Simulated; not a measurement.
# N4Ag4O12, PBE: a self-consistent calculation at fixed positions

Program: an electronic-structure code (development build), plane waves with its own PAW datasets. The cell is a slab in vacuum. It was generated, and needn't be a real material.

## Input

Lengths are in Å, energies in eV and positions fractional. Keys for the starting density, mixing and convergence are left out.

```yaml
crystal:
  lattice:
    - [6.10287, 0.0, 0.0]
    - [-2.05376, 4.862367, 0.0]
    - [0.0, 0.0, 23.766828]
  atoms:
    - { symbol: "N", position: [0.404034, 0.631344, 0.39075659] }
    - { symbol: "N", position: [0.631389, 0.252655, 0.56688531] }
    - { symbol: "N", position: [0.019626, 0.94268, 0.47821813] }
    - { symbol: "N", position: [0.225672, 0.555332, 0.65280129] }
    - { symbol: Ag, position: [0.026869, 0.954262, 0.35135063] }
    - { symbol: Ag, position: [0.226952, 0.547596, 0.52507896] }
    - { symbol: Ag, position: [0.629893, 0.245878, 0.43786273] }
    - { symbol: Ag, position: [0.845096, 0.88155, 0.61478349] }
    - { symbol: O, position: [0.470989, 0.731063, 0.43904995] }
    - { symbol: O, position: [0.689535, 0.350624, 0.61309057] }
    - { symbol: O, position: [0.379178, 0.799355, 0.35268604] }
    - { symbol: O, position: [0.583398, 0.40148, 0.53095477] }
    - { symbol: O, position: [0.402462, 0.398391, 0.37234799] }
    - { symbol: O, position: [0.609689, 0.995251, 0.55089804] }
    - { symbol: O, position: [0.973687, 0.753802, 0.44312568] }
    - { symbol: O, position: [0.191635, 0.35817, 0.61833091] }
    - { symbol: O, position: [0.001203, 0.179007, 0.46439766] }
    - { symbol: O, position: [0.223824, 0.783283, 0.6420259] }
    - { symbol: O, position: [0.876953, 0.306682, 0.34719871] }
    - { symbol: O, position: [0.079516, 0.915568, 0.52587016] }
kpoints:
  mp_grid: { grid: [3, 4, 1], shift: [0.0, 0.0, 0.0] }
magnetization:
  spin_polarized: false
scf:
  occupations: { method: fermi_dirac }
hamiltonian:
  pseudopotentials: { kind: paw }
  xc: pbe
basis:
  ecutwfc: 420
```

## Result

- Free energy: -38677.7858 eV per cell, -1933.8893 eV per atom (its zero depends on the PAW datasets)
- Energy extrapolated to zero smearing: -38677.5842 eV per cell
- Valence electrons: 168
- k-points at the start of the run: 7
- Spin: not polarised

Electrons near each atom are the smooth valence density's integral over a sphere (radii in Å: N 1.02, Ag 1.40, O 0.95). The spheres may overlap, only waves up to 11 Å⁻¹ are summed, and the values aren't ionic charges.

| Atom | Electrons |
|---|---|
| N 1 | 6.33 |
| N 2 | 6.52 |
| N 3 | 6.65 |
| N 4 | 5.93 |
| Ag 5 | 17.69 |
| Ag 6 | 17.82 |
| Ag 7 | 17.74 |
| Ag 8 | 17.76 |
| O 9 | 5.93 |
| O 10 | 6.03 |
| O 11 | 5.79 |
| O 12 | 5.93 |
| O 13 | 5.82 |
| O 14 | 5.74 |
| O 15 | 5.97 |
| O 16 | 5.85 |
| O 17 | 5.80 |
| O 18 | 5.91 |
| O 19 | 5.24 |
| O 20 | 6.05 |

Long-wave Fourier components of the smooth valence density, as the integral over the cell of the density times exp(-iG·r), in electrons:

| h k l | d, Å | Re | Im |
|---|---|---|---|
| 0 0 1 | 23.767 | -136 | -7.73 |
| 0 0 2 | 11.883 | 60.6 | 7.05 |
| 0 0 3 | 7.922 | 9.15 | 1.51 |
| 0 0 4 | 5.942 | -36.4 | -8.82 |
| 1 0 0 | 5.622 | 12.8 | -2.54 |
| 1 0 1 | 5.471 | -8.81 | 0.65 |
| 1 0 -1 | 5.471 | -4.07 | 0.59 |
| 1 0 2 | 5.082 | -2.98 | -1.26 |
| 1 0 -2 | 5.082 | -9.92 | 5.65 |
| 0 1 0 | 4.862 | 6.68 | 4.83 |
| 0 1 1 | 4.764 | -8.13 | -9.13 |
| 0 1 -1 | 4.764 | 3.30 | 6.51 |
| 0 0 5 | 4.753 | 19.9 | 6.49 |
| 1 -1 0 | 4.690 | 4.73 | 5.24 |

This state isn't known to be the ground state.
